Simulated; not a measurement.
# WBr6Rb2, PBE: a self-consistent calculation at fixed positions

Program: an electronic-structure code (development build), plane waves with its own PAW datasets. The cell is a known structure type with other elements put in, then strained and with its atoms displaced. It was generated, and needn't be a real material.

## Input

Lengths are in Å, energies in eV and positions fractional. Keys for the starting density, mixing and convergence are left out.

```yaml
crystal:
  lattice:
    - [0.05062, 5.173798, 5.557088]
    - [5.534064, -0.01965, 5.627358]
    - [5.458709, 5.168714, 0.055704]
  atoms:
    - { symbol: W, position: [0.971704, 0.993612, 0.024774] }
    - { symbol: Br, position: [0.772077, 0.227815, 0.239755] }
    - { symbol: Br, position: [0.251987, 0.726661, 0.232834] }
    - { symbol: Br, position: [0.251682, 0.774571, 0.75023] }
    - { symbol: Br, position: [0.776955, 0.210137, 0.744914] }
    - { symbol: Br, position: [0.213961, 0.23479, 0.775194] }
    - { symbol: Br, position: [0.743636, 0.770057, 0.232601] }
    - { symbol: Rb, position: [0.204102, 0.303348, 0.254086] }
    - { symbol: Rb, position: [0.747128, 0.745889, 0.74971] }
kpoints:
  mp_grid: { grid: [3, 3, 3], shift: [0.0, 0.5, 0.0] }
magnetization:
  spin_polarized: false
scf:
  occupations: { method: fermi_dirac }
  lower_state_search: "off"
hamiltonian:
  pseudopotentials: { kind: paw }
  xc: pbe
basis:
  ecutwfc: 420
```

## Result

- Free energy: -33627.6701 eV per cell, -3736.4078 eV per atom (its zero depends on the PAW datasets)
- Energy extrapolated to zero smearing: -33627.5084 eV per cell
- Valence electrons: 74
- k-points at the start of the run: 14
- Spin: not polarised

Electrons near each atom are the smooth valence density's integral over a sphere (radii in Å: W 1.40, Br 1.40, Rb 1.40). The spheres may overlap, only waves up to 11 Å⁻¹ are summed, and the values aren't ionic charges.

| Atom | Electrons |
|---|---|
| W 1 | 12.22 |
| Br 2 | 6.13 |
| Br 3 | 6.10 |
| Br 4 | 6.07 |
| Br 5 | 6.13 |
| Br 6 | 6.08 |
| Br 7 | 6.12 |
| Rb 8 | 7.44 |
| Rb 9 | 7.43 |

Long-wave Fourier components of the smooth valence density, as its integral over the cell times exp(-iG·r), in electrons:

| h k l | d, Å | Re | Im |
|---|---|---|---|
| 0 1 0 | 6.294 | 12.7 | 0.99 |
| 1 1 1 | 6.262 | 15.4 | 0.87 |
| 1 0 0 | 6.191 | 16.1 | 2.17 |
| 0 0 1 | 6.183 | 13.7 | -1.65 |
| 1 1 0 | 5.563 | 8.37 | 1.47 |
| 0 1 1 | 5.470 | 8.57 | 3.09 |
| 1 0 1 | 5.181 | 8.43 | -0.70 |
| 1 2 1 | 3.946 | 11.0 | 2.05 |
| 1 0 -1 | 3.857 | 11.0 | 3.09 |
| 0 1 -1 | 3.796 | 11.3 | -1.16 |
| 2 1 1 | 3.787 | 11.4 | 0.15 |
| 1 -1 0 | 3.770 | 10.8 | 8.30 |
| 1 1 2 | 3.753 | 11.7 | -2.37 |
| 1 2 0 | 3.352 | 9.47 | 1.48 |

This state isn't known to be the ground state.
